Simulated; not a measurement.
# Cs2FeF6Na, LDA: a self-consistent calculation at fixed positions

Program: an electronic-structure code (development build), plane waves with its own PAW datasets. The cell is strained, with displaced atoms. It was generated, and needn't be a real material.

## Input

Lengths are in Å, energies in eV and positions fractional. Keys for the starting density, mixing and convergence are left out.

```yaml
crystal:
  lattice:
    - [0.055589, 4.257986, 4.371281]
    - [4.43496, -0.099466, 4.526337]
    - [4.418441, 4.396523, -0.082947]
  atoms:
    - { symbol: Cs, position: [0.254198, 0.230202, 0.261463] }
    - { symbol: Cs, position: [0.76679, 0.731946, 0.75376] }
    - { symbol: Fe, position: [0.005024, 0.002156, 0.990601], spin: 4.0 }
    - { symbol: F, position: [0.758759, 0.235786, 0.238824] }
    - { symbol: F, position: [0.236253, 0.753504, 0.236019] }
    - { symbol: F, position: [0.216391, 0.794107, 0.775003] }
    - { symbol: F, position: [0.757043, 0.231937, 0.79192] }
    - { symbol: F, position: [0.209881, 0.217507, 0.794842] }
    - { symbol: F, position: [0.751113, 0.788016, 0.239243] }
    - { symbol: Na, position: [0.496533, 0.504793, 0.494986] }
kpoints:
  mp_grid: { grid: [4, 4, 4], shift: [0.5, 0.5, 0.5] }
magnetization:
  spin_polarized: true
scf:
  occupations: { method: fermi_dirac }
hamiltonian:
  pseudopotentials: { kind: paw }
  xc: lda
basis:
  ecutwfc: 420
```

## Result

- Free energy: -21667.6944 eV per cell, -2166.7694 eV per atom (its zero depends on the PAW datasets)
- Energy extrapolated to zero smearing: -21667.6936 eV per cell
- Valence electrons: 85
- k-points at the start of the run: 32
- Spin: collinear
- Total spin moment of the cell: about 5.0 μB

Electrons near each atom are the smooth valence density's integral over a sphere (radii in Å: Cs 1.40, Fe 1.40, F 0.96, Na 1.40). The spheres may overlap, only waves up to 11 Å⁻¹ are summed, and the values aren't ionic charges. The spin moments are the program's own, from other spheres that don't overlap.

| Atom | Electrons | Spin moment, μB |
|---|---|---|
| Cs 1 | 6.69 | 0.00 |
| Cs 2 | 6.69 | 0.00 |
| Fe 3 | 15.78 | 3.77 |
| F 4 | 6.65 | 0.09 |
| F 5 | 6.65 | 0.10 |
| F 6 | 6.68 | 0.15 |
| F 7 | 6.66 | 0.13 |
| F 8 | 6.67 | 0.15 |
| F 9 | 6.65 | 0.10 |
| Na 10 | 8.30 | 0.00 |

Long-wave Fourier components of the smooth valence density, as the integral over the cell of the density times exp(-iG·r), in electrons:

| h k l | d, Å | Re | Im |
|---|---|---|---|
| 0 1 0 | 5.207 | 12.1 | -0.17 |
| 0 0 1 | 5.183 | 11.6 | -0.08 |
| 1 1 1 | 5.055 | 12.2 | -0.21 |
| 1 0 0 | 4.971 | 10.5 | -0.18 |
| 1 1 0 | 4.485 | 23.6 | -1.83 |
| 0 1 1 | 4.398 | 23.3 | -0.56 |
| 1 0 1 | 4.372 | 23.2 | 3.40 |
| 0 1 -1 | 3.218 | 14.9 | -3.13 |
| 1 2 1 | 3.167 | 15.1 | 2.89 |
| 1 1 2 | 3.116 | 14.4 | 1.97 |
| 1 0 -1 | 3.115 | 14.3 | -3.77 |
| 1 -1 0 | 3.086 | 13.7 | -1.00 |
| 2 1 1 | 3.050 | 13.9 | -1.34 |
| 1 2 0 | 2.745 | 1.37 | -1.12 |

This state isn't known to be the ground state.
